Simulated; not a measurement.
# Re4S8Hg2Al, PBE: a self-consistent calculation at fixed positions

Program: an electronic-structure code (development build), plane waves with its own PAW datasets. The cell is a crystal's, with a point defect. It was generated, and needn't be a real material.

## Input

Lengths are in Å, energies in eV and positions fractional. Keys for the starting density, mixing and convergence are left out.

```yaml
crystal:
  lattice:
    - [-0.074762, 5.140836, 5.172273]
    - [5.004138, -0.02331, 5.120821]
    - [4.999116, 5.084362, -0.018288]
  atoms:
    - { symbol: Re, position: [0.642486, 0.623379, 0.619335] }
    - { symbol: Re, position: [0.147452, 0.628554, 0.611967] }
    - { symbol: Re, position: [0.635893, 0.67362, 0.11482] }
    - { symbol: Re, position: [0.58639, 0.146534, 0.642938] }
    - { symbol: S, position: [0.375149, 0.386297, 0.424391] }
    - { symbol: S, position: [0.403818, 0.865149, 0.855692] }
    - { symbol: S, position: [0.37689, 0.395021, 0.828783] }
    - { symbol: S, position: [0.855773, 0.389377, 0.893198] }
    - { symbol: S, position: [0.821501, 0.389661, 0.424598] }
    - { symbol: S, position: [0.890412, 0.826747, 0.848816] }
    - { symbol: S, position: [0.36375, 0.834672, 0.392197] }
    - { symbol: S, position: [0.895536, 0.836046, 0.411064] }
    - { symbol: Hg, position: [0.01838, 0.979694, 0.976322] }
    - { symbol: Hg, position: [0.228289, 0.242644, 0.255937] }
    - { symbol: Al, position: [0.233849, 0.665845, 0.986649] }
kpoints:
  mp_grid: { grid: [3, 3, 3], shift: [0.5, 0.5, 0.0] }
magnetization:
  spin_polarized: false
scf:
  occupations: { method: fermi_dirac }
  lower_state_search: "off"
hamiltonian:
  pseudopotentials: { kind: paw }
  xc: pbe
basis:
  ecutwfc: 420
```

## Result

- Free energy: -78844.1577 eV per cell, -5256.2772 eV per atom (its zero depends on the PAW datasets)
- Energy extrapolated to zero smearing: -78843.9620 eV per cell
- Valence electrons: 151
- k-points at the start of the run: 14
- Spin: not polarised

Electrons near each atom are the smooth valence density's integral over a sphere (radii in Å: Re 1.40, S 1.32, Hg 1.40, Al 1.40). The spheres may overlap, only waves up to 11 Å⁻¹ are summed, and the values aren't ionic charges.

| Atom | Electrons |
|---|---|
| Re 1 | 13.90 |
| Re 2 | 14.43 |
| Re 3 | 13.79 |
| Re 4 | 13.94 |
| S 5 | 5.80 |
| S 6 | 5.99 |
| S 7 | 5.96 |
| S 8 | 5.43 |
| S 9 | 5.71 |
| S 10 | 5.94 |
| S 11 | 5.85 |
| S 12 | 5.53 |
| Hg 13 | 19.21 |
| Hg 14 | 18.81 |
| Al 15 | 3.81 |

Long-wave Fourier components of the smooth valence density, as its integral over the cell times exp(-iG·r), in electrons:

| h k l | d, Å | Re | Im |
|---|---|---|---|
| 1 0 0 | 5.966 | -0.94 | -4.37 |
| 0 1 0 | 5.887 | -3.40 | 9.49 |
| 0 0 1 | 5.878 | -3.42 | 8.60 |
| 1 1 1 | 5.850 | -8.29 | 2.52 |
| 1 1 0 | 5.155 | -1.69 | -0.90 |
| 1 0 1 | 5.124 | 2.52 | -2.36 |
| 0 1 1 | 5.038 | 6.56 | 3.93 |
| 2 1 1 | 3.646 | 28.3 | 7.35 |
| 1 0 -1 | 3.628 | 27.9 | 4.51 |
| 0 1 -1 | 3.623 | 29.4 | 4.68 |
| 1 -1 0 | 3.621 | 27.5 | -5.84 |
| 1 2 1 | 3.579 | 26.2 | 0.99 |
| 1 1 2 | 3.565 | 29.7 | 6.99 |
| 2 1 0 | 3.122 | 28.9 | 14.8 |

This state isn't known to be the ground state.
